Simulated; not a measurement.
# Ru2Be4, PBE: a self-consistent calculation at fixed positions

Program: an electronic-structure code (development build), plane waves with its own PAW datasets. The cell is a known structure type with other elements put in, at an estimated volume. It was generated, and needn't be a real material.

## Input

Lengths are in Å, energies in eV and positions fractional. Keys for the starting density, mixing and convergence are left out.

```yaml
crystal:
  lattice:
    - [0.0, 2.904519, 2.904519]
    - [2.904519, 0.0, 2.904519]
    - [2.904519, 2.904519, 0.0]
  atoms:
    - { symbol: Ru, position: [0.0, 0.0, 0.0] }
    - { symbol: Ru, position: [0.25, 0.25, 0.25] }
    - { symbol: Be, position: [0.625, 0.625, 0.625] }
    - { symbol: Be, position: [0.125, 0.625, 0.625] }
    - { symbol: Be, position: [0.625, 0.625, 0.125] }
    - { symbol: Be, position: [0.625, 0.125, 0.625] }
kpoints:
  mp_grid: { grid: [5, 5, 5], shift: [0.0, 0.0, 0.0] }
magnetization:
  spin_polarized: false
scf:
  occupations: { method: fermi_dirac }
  lower_state_search: "off"
hamiltonian:
  pseudopotentials: { kind: paw }
  xc: pbe
basis:
  ecutwfc: 420
```

## Result

- Free energy: -12129.3965 eV per cell, -2021.5661 eV per atom (its zero depends on the PAW datasets)
- Energy extrapolated to zero smearing: -12129.3348 eV per cell
- Valence electrons: 40
- k-points at the start of the run: 10
- Spin: not polarised

Electrons near each atom are the smooth valence density's integral over a sphere (radii in Å: Ru 1.40, Be 1.31). The spheres may overlap, only waves up to 11 Å⁻¹ are summed, and the values aren't ionic charges.

| Atom | Electrons |
|---|---|
| Ru 1 | 15.88 |
| Ru 2 | 15.88 |
| Be 3 | 3.11 |
| Be 4 | 3.11 |
| Be 5 | 3.11 |
| Be 6 | 3.11 |

Long-wave Fourier components of the smooth valence density, as its integral over the cell times exp(-iG·r), in electrons:

| h k l | d, Å | Re | Im |
|---|---|---|---|
| 1 1 1 | 3.354 | 9.39 | 9.39 |
| 0 0 1 | 3.354 | 9.39 | -9.39 |
| 0 1 0 | 3.354 | 9.39 | -9.39 |
| 1 0 0 | 3.354 | 9.39 | -9.39 |
| 0 1 -1 | 2.054 | 12.0 | 0.00 |
| 1 0 -1 | 2.054 | 12.0 | 0.00 |
| 1 1 2 | 2.054 | 12.0 | 0.00 |
| 1 2 1 | 2.054 | 12.0 | 0.00 |
| 1 -1 0 | 2.054 | 12.0 | 0.00 |
| 2 1 1 | 2.054 | 12.0 | 0.00 |
| 0 2 1 | 1.752 | 4.43 | 4.43 |
| 1 2 0 | 1.752 | 4.43 | 4.43 |
| 1 2 2 | 1.752 | 4.43 | -4.43 |
| 2 0 1 | 1.752 | 4.43 | 4.43 |

This state isn't known to be the ground state.
